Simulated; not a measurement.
# VO2, a composed functional: a self-consistent calculation at fixed positions

Program: an electronic-structure code (development build), plane waves with its own PAW datasets. The system is an isolated atom, molecule or cluster in a periodic box.

## Input

Lengths are in Å, energies in eV and positions fractional. Keys for the starting density, mixing and convergence are left out.

```yaml
crystal:
  lattice:
    - [9.207046, 0.0, 0.0]
    - [0.0, 10.817897, 0.0]
    - [0.0, 0.0, 9.201927]
  atoms:
    - { symbol: V, position: [0.562207817, 0.451807584, 0.438035746], spin: 2 }
    - { symbol: O, position: [0.437792183, 0.372602245, 0.561964254] }
    - { symbol: O, position: [0.554083417, 0.627397755, 0.457945295] }
kpoints:
  mp_grid: { grid: [1, 1, 1], shift: [0.0, 0.0, 0.0] }
magnetization:
  spin_polarized: true
scf:
  occupations: { method: fermi_dirac }
hamiltonian:
  pseudopotentials: { kind: paw }
  xc: { exchange: r2scan, correlation: pbe }
basis:
  ecutwfc: 500
```

## Result

- Free energy: -4048.6842 eV per cell, -1349.5614 eV per atom (its zero depends on the PAW datasets)
- Energy extrapolated to zero smearing: -4048.6834 eV per cell
- Valence electrons: 25
- k-points at the start of the run: 1
- Spin: collinear
- Total spin moment of the cell: about 1.0 μB

Electrons near each atom are the smooth valence density's integral over a sphere (radii in Å: V 1.40, O 0.95). The spheres may overlap, only waves up to 11 Å⁻¹ are summed, and the values aren't ionic charges. The spin moments are the program's own, from other spheres that don't overlap.

| Atom | Electrons | Spin moment, μB |
|---|---|---|
| V 1 | 12.23 | 1.35 |
| O 2 | 5.48 | -0.41 |
| O 3 | 5.42 | -0.57 |

Long-wave Fourier components of the smooth valence density, as its integral over the cell times exp(-iG·r), in electrons:

| h k l | d, Å | Re | Im |
|---|---|---|---|
| 0 1 0 | 10.818 | -19.9 | -3.37 |
| 1 0 0 | 9.207 | -22.3 | 3.95 |
| 0 0 1 | 9.202 | -22.4 | -3.49 |
| 1 1 0 | 7.011 | 15.8 | -0.79 |
| 1 -1 0 | 7.011 | 19.6 | -6.71 |
| 0 1 1 | 7.009 | 19.4 | 6.30 |
| 0 1 -1 | 7.009 | 16.2 | -0.56 |
| 1 0 1 | 6.509 | 22.9 | -0.47 |
| 1 0 -1 | 6.509 | 17.1 | -6.76 |
| 1 1 1 | 5.577 | -17.9 | -2.80 |
| 1 1 -1 | 5.577 | -10.4 | 4.60 |
| 1 -1 1 | 5.577 | -18.5 | 3.45 |
| 1 -1 -1 | 5.577 | -16.7 | 8.39 |
| 0 2 0 | 5.409 | 8.39 | 5.85 |

This state isn't known to be the ground state.
